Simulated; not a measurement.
# Cl6Al2, PBEsol: a self-consistent calculation at fixed positions

Program: an electronic-structure code (development build), plane waves with its own PAW datasets. The cell is a slab in vacuum. It was generated, and needn't be a real material.

## Input

Lengths are in Å, energies in eV and positions fractional. Keys for the starting density, mixing and convergence are left out.

```yaml
crystal:
  lattice:
    - [5.910745, 0.0, 0.0]
    - [0.858369, -6.103081, 0.0]
    - [0.0, 0.0, 21.08801536]
  atoms:
    - { symbol: Cl, position: [0.393201, 0.24739, 0.40307254] }
    - { symbol: Cl, position: [0.622658, 0.912749, 0.5165591] }
    - { symbol: Cl, position: [0.077314, 0.002847, 0.59692746] }
    - { symbol: Cl, position: [0.842545, 0.330473, 0.48301765] }
    - { symbol: Cl, position: [0.103714, 0.821319, 0.43442981] }
    - { symbol: Cl, position: [0.37616, 0.419787, 0.56439643] }
    - { symbol: Al, position: [0.731316, 0.197766, 0.57577576] }
    - { symbol: Al, position: [0.749874, 0.035278, 0.42551684] }
kpoints:
  mp_grid: { grid: [3, 3, 1], shift: [0.5, 0.5, 0.0] }
magnetization:
  spin_polarized: false
scf:
  occupations: { method: fermi_dirac }
  lower_state_search: "off"
hamiltonian:
  pseudopotentials: { kind: paw }
  xc: pbesol
efield:
  axis: 3
  dipole_correction: true
  amplitude: -0.233
basis:
  ecutwfc: 420
```

## Result

- Free energy: -7421.7891 eV per cell, -927.7236 eV per atom (its zero depends on the PAW datasets)
- Energy extrapolated to zero smearing: -7421.7891 eV per cell
- Valence electrons: 48
- k-points at the start of the run: 5
- Spin: not polarised

Electrons near each atom are the smooth valence density's integral over a sphere (radii in Å: Cl 1.28, Al 1.40). The spheres may overlap, only waves up to 11 Å⁻¹ are summed, and the values aren't ionic charges.

| Atom | Electrons |
|---|---|
| Cl 1 | 6.12 |
| Cl 2 | 6.28 |
| Cl 3 | 6.15 |
| Cl 4 | 6.28 |
| Cl 5 | 6.13 |
| Cl 6 | 6.12 |
| Al 7 | 2.13 |
| Al 8 | 2.09 |

Long-wave Fourier components of the smooth valence density, as its integral over the cell times exp(-iG·r), in electrons:

| h k l | d, Å | Re | Im |
|---|---|---|---|
| 0 0 1 | 21.088 | -42.9 | 0.00 |
| 0 0 2 | 10.544 | 29.7 | 0.03 |
| 0 0 3 | 7.029 | -13.6 | -0.05 |
| 0 1 0 | 6.103 | 7.89 | -7.78 |
| 0 1 1 | 5.862 | -7.07 | 7.20 |
| 0 1 -1 | 5.862 | -6.21 | 5.90 |
| 1 0 0 | 5.853 | -0.07 | -2.15 |
| 1 0 1 | 5.640 | -0.04 | 2.00 |
| 1 0 -1 | 5.640 | 0.46 | -0.62 |
| 0 1 2 | 5.282 | 3.86 | -4.18 |
| 0 1 -2 | 5.282 | 3.21 | -2.82 |
| 0 0 4 | 5.272 | 0.26 | 0.06 |
| 1 0 2 | 5.117 | -0.25 | 1.94 |
| 1 0 -2 | 5.117 | -0.86 | 4.14 |

This state isn't known to be the ground state.
